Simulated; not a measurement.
# K2PtS2, PBE: a self-consistent calculation at fixed positions

Program: an electronic-structure code (development build), plane waves with its own PAW datasets. The cell is strained, with displaced atoms. It was generated, and needn't be a real material.

## Input

Lengths are in Å, energies in eV and positions fractional. Keys for the starting density, mixing and convergence are left out.

```yaml
crystal:
  lattice:
    - [0.074648, -0.047856, 3.667452]
    - [4.776974, -3.534767, 1.978333]
    - [4.695795, 3.526124, -1.783499]
  atoms:
    - { symbol: K, position: [0.490232, 0.714363, 0.690046] }
    - { symbol: K, position: [0.45249, 0.343641, 0.322302] }
    - { symbol: Pt, position: [0.92352, 0.062657, 0.983027] }
    - { symbol: S, position: [0.737036, 0.827154, 0.181596] }
    - { symbol: S, position: [0.336425, 0.192337, 0.804528] }
kpoints:
  mp_grid: { grid: [6, 3, 3], shift: [0.5, 0.0, 0.5] }
magnetization:
  spin_polarized: false
scf:
  occupations: { method: cold, width: 0.0217 }
  lower_state_search: "off"
hamiltonian:
  pseudopotentials: { kind: paw }
  xc: pbe
basis:
  ecutwfc: 420
```

## Result

- Free energy: -17404.7411 eV per cell, -3480.9482 eV per atom (its zero depends on the PAW datasets)
- Energy extrapolated to zero smearing: -17404.7411 eV per cell
- Valence electrons: 48
- k-points at the start of the run: 27
- Spin: not polarised

Electrons near each atom are the smooth valence density's integral over a sphere (radii in Å: K 1.40, Pt 1.40, S 1.32). The spheres may overlap, only waves up to 11 Å⁻¹ are summed, and the values aren't ionic charges.

| Atom | Electrons |
|---|---|
| K 1 | 7.86 |
| K 2 | 7.86 |
| Pt 3 | 17.75 |
| S 4 | 5.59 |
| S 5 | 6.26 |

Long-wave Fourier components of the smooth valence density, as the integral over the cell of the density times exp(-iG·r), in electrons:

| h k l | d, Å | Re | Im |
|---|---|---|---|
| 0 1 0 | 5.637 | 12.5 | -5.12 |
| 0 0 1 | 5.631 | 13.1 | 2.02 |
| 0 1 1 | 4.733 | 13.6 | -2.25 |
| 0 1 -1 | 3.506 | 17.3 | -7.01 |
| 1 1 0 | 3.465 | 9.06 | 2.98 |
| 1 0 -1 | 3.371 | 10.5 | 7.45 |
| 1 1 -1 | 3.283 | -1.75 | 0.29 |
| 1 0 0 | 3.213 | -1.91 | 3.80 |
| 0 2 1 | 2.879 | 18.4 | -10.2 |
| 0 1 2 | 2.877 | 20.5 | -4.07 |
| 0 2 0 | 2.818 | -2.11 | -4.45 |
| 0 0 2 | 2.816 | 0.14 | 2.34 |
| 1 2 0 | 2.746 | 14.5 | -3.55 |
| 1 1 1 | 2.703 | 15.5 | 1.80 |

This state isn't known to be the ground state.
